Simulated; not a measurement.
# Pd2Re, a composed functional: a self-consistent calculation at fixed positions

Program: an electronic-structure code (development build), plane waves with its own PAW datasets. The cell is a known structure type with other elements put in, at an estimated volume. It was generated, and needn't be a real material.

## Input

Lengths are in Å, energies in eV and positions fractional. Keys for the starting density, mixing and convergence are left out.

```yaml
crystal:
  lattice:
    - [0.0, 3.695748, 0.0]
    - [3.695748, 0.0, 0.0]
    - [1.847874, 1.847874, -4.521364]
  atoms:
    - { symbol: Pd, position: [0.75, 0.25, 0.5] }
    - { symbol: Pd, position: [0.25, 0.75, 0.5] }
    - { symbol: Re, position: [0.0, 0.0, 0.0] }
kpoints:
  mp_grid: { grid: [5, 5, 4], shift: [0.5, 0.5, 0.0] }
magnetization:
  spin_polarized: false
scf:
  occupations: { method: fermi_dirac }
  lower_state_search: "off"
hamiltonian:
  pseudopotentials: { kind: paw }
  xc: { exchange: { rpbe: 0.71, b88: 0.29 }, correlation: lyp }
basis:
  ecutwfc: 420
```

## Result

- Free energy: -24832.9859 eV per cell, -8277.6620 eV per atom (its zero depends on the PAW datasets)
- Energy extrapolated to zero smearing: -24832.8888 eV per cell
- Valence electrons: 51
- k-points at the start of the run: 33
- Spin: not polarised

Electrons near each atom are the smooth valence density's integral over a sphere (radii in Å: Pd 1.40, Re 1.40). The spheres may overlap, only waves up to 11 Å⁻¹ are summed, and the values aren't ionic charges.

| Atom | Electrons |
|---|---|
| Pd 1 | 17.30 |
| Pd 2 | 17.30 |
| Re 3 | 13.06 |

Long-wave Fourier components of the smooth valence density, as its integral over the cell times exp(-iG·r), in electrons:

| h k l | d, Å | Re | Im |
|---|---|---|---|
| 0 0 1 | 4.521 | -18.1 | 0.00 |
| 0 1 0 | 3.421 | 9.17 | 0.00 |
| 0 1 1 | 3.421 | 9.17 | 0.00 |
| 1 0 0 | 3.421 | 9.17 | 0.00 |
| 1 0 1 | 3.421 | 9.17 | 0.00 |
| 1 1 1 | 2.613 | -13.6 | 0.00 |
| 1 -1 0 | 2.613 | -13.6 | 0.00 |
| 0 1 2 | 2.336 | 5.86 | 0.00 |
| 0 1 -1 | 2.336 | 5.86 | 0.00 |
| 1 0 2 | 2.336 | 5.86 | 0.00 |
| 1 0 -1 | 2.336 | 5.86 | 0.00 |
| 1 1 0 | 2.263 | 23.1 | 0.00 |
| 1 1 2 | 2.263 | 23.1 | 0.00 |
| 1 -1 1 | 2.263 | 23.1 | 0.00 |

This state isn't known to be the ground state.
